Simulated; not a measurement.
# O8Fe4Ti2, PBE +U: a self-consistent calculation at fixed positions

Program: an electronic-structure code (development build), plane waves with its own PAW datasets. The cell is a known structure type with other elements put in, at an estimated volume. It was generated, and needn't be a real material.

## Input

Lengths are in Å, energies in eV and positions fractional. Keys for the starting density, mixing and convergence are left out.

```yaml
crystal:
  lattice:
    - [0.0, 4.26579707, 4.26579707]
    - [4.26579707, 0.0, 4.26579707]
    - [4.26579707, 4.26579707, 0.0]
  atoms:
    - { symbol: O, position: [0.2639, 0.2639, 0.2639] }
    - { symbol: O, position: [0.2917, 0.7361, 0.7361] }
    - { symbol: O, position: [0.2639, 0.2639, 0.7083] }
    - { symbol: O, position: [0.7361, 0.2917, 0.7361] }
    - { symbol: O, position: [0.7083, 0.2639, 0.2639] }
    - { symbol: O, position: [0.7361, 0.7361, 0.7361] }
    - { symbol: O, position: [0.2639, 0.7083, 0.2639] }
    - { symbol: O, position: [0.7361, 0.7361, 0.2917] }
    - { symbol: Fe, position: [0.5, 0.5, 0.5] }
    - { symbol: Fe, position: [0.0, 0.5, 0.5] }
    - { symbol: Fe, position: [0.5, 0.5, 0.0] }
    - { symbol: Fe, position: [0.5, 0.0, 0.5] }
    - { symbol: Ti, position: [0.125, 0.125, 0.125] }
    - { symbol: Ti, position: [0.875, 0.875, 0.875] }
kpoints:
  mp_grid: { grid: [4, 4, 4], shift: [0.0, 0.0, 0.0] }
magnetization:
  spin_polarized: true
scf:
  occupations: { method: fermi_dirac }
hamiltonian:
  pseudopotentials: { kind: paw }
  xc: pbe
  hubbard:
    projectors: all-electron-ortho-atomic
    sites: [{ species: Fe, l: d, u_eff: 3.04 }]
total_charge: -1
basis:
  ecutwfc: 420
```

## Result

- Free energy: -27446.5346 eV per cell, -1960.4668 eV per atom (its zero depends on the PAW datasets)
- Energy extrapolated to zero smearing: -27446.4394 eV per cell
- Valence electrons: 137
- k-points at the start of the run: 36 (the crystal's symmetry wasn't imposed)
- Spin: collinear
- Total spin moment of the cell: about 9.0 μB

Electrons near each atom are the smooth valence density's integral over a sphere (radii in Å: O 0.95, Fe 1.40, Ti 1.40). The spheres may overlap, only waves up to 11 Å⁻¹ are summed, and the values aren't ionic charges. The spin moments are the program's own, from other spheres that don't overlap.

| Atom | Electrons | Spin moment, μB |
|---|---|---|
| O 1 | 5.75 | 0.04 |
| O 2 | 5.76 | 0.02 |
| O 3 | 5.76 | 0.02 |
| O 4 | 5.76 | 0.02 |
| O 5 | 5.76 | 0.02 |
| O 6 | 5.75 | 0.04 |
| O 7 | 5.76 | 0.02 |
| O 8 | 5.76 | 0.02 |
| Fe 9 | 16.07 | -3.27 |
| Fe 10 | 16.07 | 3.24 |
| Fe 11 | 16.07 | 3.25 |
| Fe 12 | 16.07 | 3.24 |
| Ti 13 | 11.10 | 0.55 |
| Ti 14 | 11.10 | 0.55 |

Long-wave Fourier components of the smooth valence density, as its integral over the cell times exp(-iG·r), in electrons:

| h k l | d, Å | Re | Im |
|---|---|---|---|
| 0 0 1 | 4.926 | -19.8 | 0.00 |
| 0 1 0 | 4.926 | -19.8 | 0.00 |
| 1 0 0 | 4.926 | -19.8 | 0.00 |
| 1 1 1 | 4.926 | 19.7 | 0.00 |
| 0 1 1 | 4.266 | -0.03 | 0.00 |
| 1 0 1 | 4.266 | -0.03 | 0.00 |
| 1 1 0 | 4.266 | -0.06 | 0.00 |
| 0 1 -1 | 3.016 | 15.6 | 0.00 |
| 1 0 -1 | 3.016 | 15.6 | 0.00 |
| 1 1 2 | 3.016 | -15.5 | 0.00 |
| 1 -1 0 | 3.016 | 15.6 | 0.00 |
| 1 2 1 | 3.016 | -15.6 | 0.00 |
| 2 1 1 | 3.016 | -15.6 | 0.00 |
| 0 1 2 | 2.572 | -28.5 | 0.00 |

This state isn't known to be the ground state.
